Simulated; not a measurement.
# Ce3Au3Mg3, revPBE: a self-consistent calculation at fixed positions

Program: an electronic-structure code (development build), plane waves with its own PAW datasets. The cell is a known structure type with other elements put in, at an estimated volume. It was generated, and needn't be a real material.

## Input

Lengths are in Å, energies in eV and positions fractional. Keys for the starting density, mixing and convergence are left out.

```yaml
crystal:
  lattice:
    - [3.932658, 6.81156, 0.0]
    - [-3.932658, 6.81156, 0.0]
    - [0.0, 0.0, 4.206555]
  atoms:
    - { symbol: Ce, position: [0.58362, 0.41638, 0.5] }
    - { symbol: Ce, position: [0.41638, 0.0, 0.5] }
    - { symbol: Ce, position: [0.0, 0.58362, 0.5] }
    - { symbol: Au, position: [0.0, 0.0, 0.5] }
    - { symbol: Mg, position: [0.2375, 0.7625, 0.0] }
    - { symbol: Mg, position: [0.7625, 0.0, 0.0] }
    - { symbol: Mg, position: [0.0, 0.2375, 0.0] }
    - { symbol: Au, position: [0.3333, 0.3334, 0.0] }
    - { symbol: Au, position: [0.6667, 0.6666, 0.0] }
kpoints:
  mp_grid: { grid: [3, 3, 4], shift: [0.0, 0.0, 0.5] }
magnetization:
  spin_polarized: false
scf:
  occupations: { method: fermi_dirac }
  lower_state_search: "off"
hamiltonian:
  pseudopotentials: { kind: paw }
  xc: revpbe
basis:
  ecutwfc: 420
```

## Result

- Free energy: -65008.6689 eV per cell, -7223.1854 eV per atom (its zero depends on the PAW datasets)
- Energy extrapolated to zero smearing: -65008.2795 eV per cell
- Valence electrons: 123
- k-points at the start of the run: 8
- Spin: not polarised

Electrons near each atom are the smooth valence density's integral over a sphere (radii in Å: Ce 1.40, Au 1.40, Mg 1.40). The spheres may overlap, only waves up to 11 Å⁻¹ are summed, and the values aren't ionic charges.

| Atom | Electrons |
|---|---|
| Ce 1 | 9.27 |
| Ce 2 | 9.27 |
| Ce 3 | 9.27 |
| Au 4 | 17.89 |
| Mg 5 | 8.95 |
| Mg 6 | 8.95 |
| Mg 7 | 8.95 |
| Au 8 | 17.87 |
| Au 9 | 17.87 |

Long-wave Fourier components of the smooth valence density, as its integral over the cell times exp(-iG·r), in electrons:

| h k l | d, Å | Re | Im |
|---|---|---|---|
| 0 1 0 | 6.812 | 3.48 | 0.00 |
| 1 0 0 | 6.812 | 3.49 | 0.00 |
| 1 1 0 | 6.812 | 3.49 | 0.00 |
| 0 0 1 | 4.207 | 17.9 | 0.00 |
| 1 2 0 | 3.933 | 27.9 | 2.26 |
| 1 -1 0 | 3.933 | 27.9 | 2.26 |
| 2 1 0 | 3.933 | 27.9 | -2.26 |
| 0 1 1 | 3.579 | -13.8 | 0.00 |
| 0 1 -1 | 3.579 | -13.8 | 0.00 |
| 1 0 1 | 3.579 | -13.8 | 0.00 |
| 1 0 -1 | 3.579 | -13.8 | 0.00 |
| 1 1 1 | 3.579 | -13.8 | 0.00 |
| 1 1 -1 | 3.579 | -13.8 | 0.00 |
| 0 2 0 | 3.406 | 3.70 | 0.00 |

This state isn't known to be the ground state.
